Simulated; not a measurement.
# Ba2IrO6W, PBE: a self-consistent calculation at fixed positions

Program: an electronic-structure code (development build), plane waves with its own PAW datasets. The cell is a known structure type with other elements put in, then strained and with its atoms displaced. It was generated, and needn't be a real material.

## Input

Lengths are in Å, energies in eV and positions fractional. Keys for the starting density, mixing and convergence are left out.

```yaml
crystal:
  lattice:
    - [-0.10267, 3.95231, 3.890897]
    - [4.054665, 0.058135, 3.730092]
    - [4.156692, 3.893532, -0.043892]
  atoms:
    - { symbol: Ba, position: [0.250017, 0.23997, 0.274662] }
    - { symbol: Ba, position: [0.764156, 0.729624, 0.742717] }
    - { symbol: Ir, position: [0.994804, 0.997427, 0.983992] }
    - { symbol: O, position: [0.725198, 0.262933, 0.273455] }
    - { symbol: O, position: [0.278698, 0.747198, 0.256198] }
    - { symbol: O, position: [0.260928, 0.740168, 0.752712] }
    - { symbol: O, position: [0.7157, 0.262176, 0.746294] }
    - { symbol: O, position: [0.254286, 0.270976, 0.727802] }
    - { symbol: O, position: [0.720756, 0.740256, 0.265984] }
    - { symbol: W, position: [0.498377, 0.500035, 0.519109] }
kpoints:
  mp_grid: { grid: [4, 4, 4], shift: [0.5, 0.5, 0.5] }
magnetization:
  spin_polarized: true
  magnetic_field: -3.99
scf:
  occupations: { method: fermi_dirac, width: 0.0396 }
hamiltonian:
  pseudopotentials: { kind: paw }
  xc: pbe
basis:
  ecutwfc: 420
```

## Result

- Free energy: -37627.0430 eV per cell, -3762.7043 eV per atom (its zero depends on the PAW datasets)
- Energy extrapolated to zero smearing: -37627.0355 eV per cell
- Valence electrons: 87
- k-points at the start of the run: 32
- Spin: collinear
- Total spin moment of the cell: about -0.1 μB

Electrons near each atom are the smooth valence density's integral over a sphere (radii in Å: Ba 1.40, Ir 1.40, O 0.95, W 1.40). The spheres may overlap, only waves up to 11 Å⁻¹ are summed, and the values aren't ionic charges. The spin moments are the program's own, from other spheres that don't overlap.

| Atom | Electrons | Spin moment, μB |
|---|---|---|
| Ba 1 | 7.49 | 0.00 |
| Ba 2 | 7.48 | 0.00 |
| Ir 3 | 16.26 | -0.06 |
| O 4 | 5.72 | 0.00 |
| O 5 | 5.79 | 0.00 |
| O 6 | 5.80 | 0.00 |
| O 7 | 5.96 | 0.00 |
| O 8 | 5.87 | 0.00 |
| O 9 | 5.90 | 0.00 |
| W 10 | 14.51 | -0.01 |

Long-wave Fourier components of the smooth valence density, as its integral over the cell times exp(-iG·r), in electrons:

| h k l | d, Å | Re | Im |
|---|---|---|---|
| 1 0 0 | 4.690 | -0.81 | 0.10 |
| 0 0 1 | 4.592 | -0.44 | 2.53 |
| 1 1 1 | 4.535 | 1.00 | 2.93 |
| 0 1 0 | 4.440 | 0.41 | 0.23 |
| 0 1 1 | 4.153 | 21.5 | 0.26 |
| 1 0 1 | 3.893 | 21.3 | 2.15 |
| 1 1 0 | 3.828 | 21.3 | -0.05 |
| 1 0 -1 | 2.889 | 14.2 | -1.06 |
| 1 1 2 | 2.841 | 13.2 | 2.50 |
| 1 -1 0 | 2.838 | 13.9 | -0.48 |
| 2 1 1 | 2.771 | 13.8 | -0.45 |
| 1 2 1 | 2.745 | 12.6 | 1.14 |
| 0 1 -1 | 2.689 | 12.4 | 2.05 |
| 1 -1 -1 | 2.514 | 0.82 | -1.32 |

This state isn't known to be the ground state.
